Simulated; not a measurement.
# Ni, B3LYP: a self-consistent calculation at fixed positions

Program: an electronic-structure code (development build), plane waves with its own PAW datasets. The system is an isolated atom, molecule or cluster in a periodic box.

## Input

Lengths are in Å, energies in eV and positions fractional. Keys for the starting density, mixing and convergence are left out.

```yaml
crystal:
  lattice:
    - [11.356214, 0.0, 0.0]
    - [0.0, 11.062076, 0.0]
    - [0.0, 0.0, 11.38844]
  atoms:
    - { symbol: Ni, position: [0.5, 0.5, 0.5], spin: 2.0 }
kpoints:
  mp_grid: { grid: [1, 1, 1], shift: [0, 0, 0] }
magnetization:
  spin_polarized: true
scf:
  occupations: { method: gaussian, width: 0.0167 }
hamiltonian:
  pseudopotentials: { kind: paw }
  xc: b3lyp
basis:
  ecutwfc: 420
```

## Result

- Free energy: -5842.6058 eV per cell, -5842.6058 eV per atom (its zero depends on the PAW datasets)
- Energy extrapolated to zero smearing: -5842.6058 eV per cell
- Valence electrons: 18
- k-points at the start of the run: 1
- Spin: collinear
- Total spin moment of the cell: about 2.0 μB

Electrons near each atom are the smooth valence density's integral over a sphere (radii in Å: Ni 1.38). The spheres may overlap, only waves up to 11 Å⁻¹ are summed, and the values aren't ionic charges. The spin moments are the program's own, from other spheres that don't overlap.

| Atom | Electrons | Spin moment, μB |
|---|---|---|
| Ni 1 | 16.75 | 2.00 |

Long-wave Fourier components of the smooth valence density, as its integral over the cell times exp(-iG·r), in electrons:

| h k l | d, Å | Re | Im |
|---|---|---|---|
| 0 0 1 | 11.388 | -17.5 | 0.00 |
| 1 0 0 | 11.356 | -17.5 | 0.00 |
| 0 1 0 | 11.062 | -17.5 | 0.00 |
| 1 0 1 | 8.041 | 17.1 | 0.00 |
| 1 0 -1 | 8.041 | 17.1 | 0.00 |
| 0 1 1 | 7.935 | 17.1 | 0.00 |
| 0 1 -1 | 7.935 | 17.1 | 0.00 |
| 1 1 0 | 7.924 | 17.1 | 0.00 |
| 1 -1 0 | 7.924 | 17.1 | 0.00 |
| 1 1 1 | 6.504 | -16.7 | 0.00 |
| 1 1 -1 | 6.504 | -16.7 | 0.00 |
| 1 -1 1 | 6.504 | -16.7 | 0.00 |
| 1 -1 -1 | 6.504 | -16.7 | 0.00 |
| 0 0 2 | 5.694 | 16.3 | 0.00 |

This state isn't known to be the ground state.
